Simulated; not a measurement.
# InNSc3Pt3Lu, a composed functional: a self-consistent calculation at fixed positions

Program: an electronic-structure code (development build), plane waves with its own PAW datasets. The cell is a stack of two films. It was generated, and needn't be a real material.

## Input

Lengths are in Å, energies in eV and positions fractional. Keys for the starting density, mixing and convergence are left out.

```yaml
crystal:
  lattice:
    - [4.206267, 0.106103, 0.061926]
    - [-0.106103, -4.252646, 0.01588]
    - [0.14049, -0.036026, 9.733374]
  atoms:
    - { symbol: In, position: [0.228275, 0.956254, 0.139956] }
    - { symbol: "N", position: [0.692747, 0.442482, 0.368679] }
    - { symbol: Sc, position: [0.734697, 0.937076, 0.388738] }
    - { symbol: Sc, position: [0.19978, 0.414108, 0.387028] }
    - { symbol: Sc, position: [0.730375, 0.408238, 0.125759] }
    - { symbol: Pt, position: [0.256934, 0.461299, 0.851526] }
    - { symbol: Pt, position: [0.789611, 0.950399, 0.859108] }
    - { symbol: Pt, position: [0.306253, 0.940341, 0.652641] }
    - { symbol: Lu, position: [0.782531, 0.467787, 0.676998] }
kpoints:
  mp_grid: { grid: [4, 4, 2], shift: [0.5, 0.0, 0.5] }
magnetization:
  spin_polarized: false
scf:
  occupations: { method: methfessel_paxton, width: 0.0649 }
  lower_state_search: "off"
hamiltonian:
  pseudopotentials: { kind: paw }
  xc:
    exchange: { pbe: { weight: 1.0, kappa: 0.946, mu: 0.1381 } }
    correlation: lda
basis:
  ecutwfc: 420
```

## Result

- Free energy: -64542.6937 eV per cell, -7171.4104 eV per atom (its zero depends on the PAW datasets)
- Energy extrapolated to zero smearing: -64542.6932 eV per cell
- Valence electrons: 130
- k-points at the start of the run: 16
- Spin: not polarised

Electrons near each atom are the smooth valence density's integral over a sphere (radii in Å: In 1.40, N 1.02, Sc 1.40, Pt 1.40, Lu 1.40). The spheres may overlap, only waves up to 11 Å⁻¹ are summed, and the values aren't ionic charges.

| Atom | Electrons |
|---|---|
| In 1 | 11.61 |
| N 2 | 4.96 |
| Sc 3 | 9.80 |
| Sc 4 | 9.84 |
| Sc 5 | 9.49 |
| Pt 6 | 16.95 |
| Pt 7 | 16.90 |
| Pt 8 | 16.94 |
| Lu 9 | 23.09 |

Long-wave Fourier components of the smooth valence density, as its integral over the cell times exp(-iG·r), in electrons:

| h k l | d, Å | Re | Im |
|---|---|---|---|
| 0 0 1 | 9.730 | -3.30 | 28.8 |
| 0 0 2 | 4.865 | -24.8 | 0.48 |
| 0 1 0 | 4.248 | -7.90 | -2.32 |
| 1 0 0 | 4.201 | 2.62 | 8.96 |
| 0 1 1 | 3.906 | 1.21 | -7.47 |
| 1 0 1 | 3.899 | -2.47 | -2.92 |
| 0 1 -1 | 3.881 | 8.81 | 7.41 |
| 1 0 -1 | 3.816 | 7.52 | -5.97 |
| 0 0 3 | 3.243 | 5.38 | -13.5 |
| 1 0 2 | 3.227 | -2.52 | -1.51 |
| 0 1 2 | 3.214 | 8.32 | -0.72 |
| 0 1 -2 | 3.187 | 6.28 | 1.86 |
| 1 0 -2 | 3.134 | -0.14 | -7.61 |
| 1 -1 0 | 3.065 | -5.77 | -8.68 |

This state isn't known to be the ground state.
